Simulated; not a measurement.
# Ag2, r2SCAN: a self-consistent calculation at fixed positions

Program: an electronic-structure code (development build), plane waves with its own PAW datasets. The system is an isolated atom, molecule or cluster in a periodic box.

## Input

Lengths are in Å, energies in eV and positions fractional. Keys for the starting density, mixing and convergence are left out.

```yaml
crystal:
  lattice:
    - [10.6145, 0.0, 0.0]
    - [0.0, 13.132018, 0.0]
    - [0.0, 0.0, 9.282616]
  atoms:
    - { symbol: Ag, position: [0.371098, 0.759163, 0.295156] }
    - { symbol: Ag, position: [0.254623, 0.958918, 0.272229] }
kpoints:
  mp_grid: { grid: [1, 1, 1], shift: [0.0, 0.0, 0.0] }
magnetization:
  spin_polarized: false
scf:
  occupations: { method: fermi_dirac }
  lower_state_search: "off"
hamiltonian:
  pseudopotentials: { kind: paw }
  xc: r2scan
basis:
  ecutwfc: 500
```

## Result

- Free energy: -15203.5815 eV per cell, -7601.7907 eV per atom (its zero depends on the PAW datasets)
- Energy extrapolated to zero smearing: -15203.5813 eV per cell
- Valence electrons: 38
- k-points at the start of the run: 1
- Spin: not polarised

Electrons near each atom are the smooth valence density's integral over a sphere (radii in Å: Ag 1.40). The spheres may overlap, only waves up to 11 Å⁻¹ are summed, and the values aren't ionic charges.

| Atom | Electrons |
|---|---|
| Ag 1 | 17.83 |
| Ag 2 | 17.83 |

Long-wave Fourier components of the smooth valence density, as its integral over the cell times exp(-iG·r), in electrons:

| h k l | d, Å | Re | Im |
|---|---|---|---|
| 0 1 0 | 13.132 | 19.1 | 23.3 |
| 1 0 0 | 10.614 | -13.2 | -31.6 |
| 0 0 1 | 9.283 | -7.58 | -35.3 |
| 1 1 0 | 8.255 | 16.3 | -30.5 |
| 1 -1 0 | 8.255 | -18.9 | -5.65 |
| 0 1 1 | 7.580 | 18.8 | -23.5 |
| 0 1 -1 | 7.580 | -24.2 | 12.4 |
| 1 0 1 | 6.987 | -26.0 | 18.0 |
| 1 0 -1 | 6.987 | 32.9 | -6.09 |
| 0 2 0 | 6.566 | -2.20 | 10.8 |
| 1 1 1 | 6.169 | -32.2 | -9.22 |
| 1 1 -1 | 6.169 | 24.6 | 20.8 |
| 1 -1 1 | 6.169 | -1.31 | 16.7 |
| 1 -1 -1 | 6.169 | 10.0 | -18.2 |

This state isn't known to be the ground state.
